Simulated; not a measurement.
# BAl2Ge2, PBE: a self-consistent calculation at fixed positions

Program: an electronic-structure code (development build), plane waves with its own PAW datasets. The cell is a known structure type with other elements put in, then strained and with its atoms displaced. It was generated, and needn't be a real material.

## Input

Lengths are in Å, energies in eV and positions fractional. Keys for the starting density, mixing and convergence are left out.

```yaml
crystal:
  lattice:
    - [3.83764, 0.005926, -0.004426]
    - [-1.913688, 3.317613, -0.001362]
    - [-0.007607, -0.007095, 6.558782]
  atoms:
    - { symbol: B, position: [0.999959, 0.018841, 0.982589] }
    - { symbol: Al, position: [0.30831, 0.671437, 0.621529] }
    - { symbol: Al, position: [0.70561, 0.363443, 0.376086] }
    - { symbol: Ge, position: [0.334715, 0.667659, 0.258844] }
    - { symbol: Ge, position: [0.641143, 0.305627, 0.739581] }
kpoints:
  mp_grid: { grid: [5, 5, 3], shift: [0.0, 0.0, 0.0] }
magnetization:
  spin_polarized: false
scf:
  occupations: { method: fermi_dirac }
  lower_state_search: "off"
hamiltonian:
  pseudopotentials: { kind: paw }
  xc: pbe
basis:
  ecutwfc: 420
```

## Result

- Free energy: -9815.3667 eV per cell, -1963.0733 eV per atom (its zero depends on the PAW datasets)
- Energy extrapolated to zero smearing: -9815.3391 eV per cell
- Valence electrons: 37
- k-points at the start of the run: 38
- Spin: not polarised

Electrons near each atom are the smooth valence density's integral over a sphere (radii in Å: B 1.15, Al 1.40, Ge 1.40). The spheres may overlap, only waves up to 11 Å⁻¹ are summed, and the values aren't ionic charges.

| Atom | Electrons |
|---|---|
| B 1 | 2.06 |
| Al 2 | 2.60 |
| Al 3 | 2.61 |
| Ge 4 | 13.35 |
| Ge 5 | 13.37 |

Long-wave Fourier components of the smooth valence density, as its integral over the cell times exp(-iG·r), in electrons:

| h k l | d, Å | Re | Im |
|---|---|---|---|
| 0 0 1 | 6.559 | -2.12 | 0.23 |
| 1 0 0 | 3.327 | -10.7 | -0.87 |
| 0 1 0 | 3.321 | -8.02 | -0.79 |
| 1 -1 0 | 3.318 | -9.86 | 0.19 |
| 0 0 2 | 3.279 | -18.8 | 0.12 |
| 1 0 -1 | 2.971 | 17.3 | 1.09 |
| 0 1 -1 | 2.965 | -14.8 | -1.74 |
| 1 0 1 | 2.964 | -13.0 | -1.13 |
| 1 -1 -1 | 2.962 | -13.8 | 0.28 |
| 0 1 1 | 2.960 | 19.0 | 1.63 |
| 1 -1 1 | 2.960 | 18.3 | 0.19 |
| 1 0 -2 | 2.339 | 8.25 | 0.34 |
| 0 1 -2 | 2.336 | 9.23 | 0.47 |
| 1 -1 -2 | 2.334 | 10.6 | -0.25 |

This state isn't known to be the ground state.
